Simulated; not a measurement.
# InNSc3, a composed functional: a self-consistent calculation at fixed positions

Program: an electronic-structure code (development build), plane waves with its own PAW datasets. The cell is strained, with displaced atoms. It was generated, and needn't be a real material.

## Input

Lengths are in Å, energies in eV and positions fractional. Keys for the starting density, mixing and convergence are left out.

```yaml
crystal:
  lattice:
    - [4.422871, 0.098729, -0.029959]
    - [0.098729, 4.595138, 0.026368]
    - [-0.029959, 0.026368, 4.507584]
  atoms:
    - { symbol: In, position: [0.976657, 0.030798, 0.992413] }
    - { symbol: "N", position: [0.485561, 0.510684, 0.50479] }
    - { symbol: Sc, position: [0.506269, 0.496431, 0.986262] }
    - { symbol: Sc, position: [0.992829, 0.517028, 0.504665] }
    - { symbol: Sc, position: [0.488203, 0.984576, 0.532274] }
kpoints:
  mp_grid: { grid: [4, 4, 4], shift: [0.0, 0.5, 0.0] }
magnetization:
  spin_polarized: false
scf:
  occupations: { method: gaussian, width: 0.0127 }
  lower_state_search: "off"
hamiltonian:
  pseudopotentials: { kind: paw }
  xc: { exchange: r2scan, correlation: pbe }
basis:
  ecutwfc: 500
```

## Result

- Free energy: -12423.8617 eV per cell, -2484.7723 eV per atom (its zero depends on the PAW datasets)
- Energy extrapolated to zero smearing: -12423.8612 eV per cell
- Valence electrons: 51
- k-points at the start of the run: 32
- Spin: not polarised

Electrons near each atom are the smooth valence density's integral over a sphere (radii in Å: In 1.40, N 1.02, Sc 1.40). The spheres may overlap, only waves up to 11 Å⁻¹ are summed, and the values aren't ionic charges.

| Atom | Electrons |
|---|---|
| In 1 | 11.64 |
| N 2 | 4.95 |
| Sc 3 | 9.62 |
| Sc 4 | 9.65 |
| Sc 5 | 9.59 |

Long-wave Fourier components of the smooth valence density, as its integral over the cell times exp(-iG·r), in electrons:

| h k l | d, Å | Re | Im |
|---|---|---|---|
| 0 1 0 | 4.591 | -2.68 | -0.15 |
| 0 0 1 | 4.507 | -2.37 | 3.27 |
| 1 0 0 | 4.419 | -2.55 | 1.17 |
| 1 1 0 | 3.256 | 5.26 | -1.14 |
| 0 1 1 | 3.236 | 5.04 | -2.49 |
| 0 1 -1 | 3.197 | 5.13 | -4.11 |
| 1 0 -1 | 3.178 | 4.79 | 3.38 |
| 1 0 1 | 3.134 | 4.76 | 0.50 |
| 1 -1 0 | 3.116 | 4.51 | 1.97 |
| 1 1 -1 | 2.642 | 19.9 | 0.49 |
| 1 1 1 | 2.638 | 20.2 | -0.27 |
| 1 -1 -1 | 2.585 | 19.4 | 2.45 |
| 1 -1 1 | 2.542 | 18.9 | 1.60 |
| 0 2 0 | 2.296 | 22.2 | -2.40 |

This state isn't known to be the ground state.
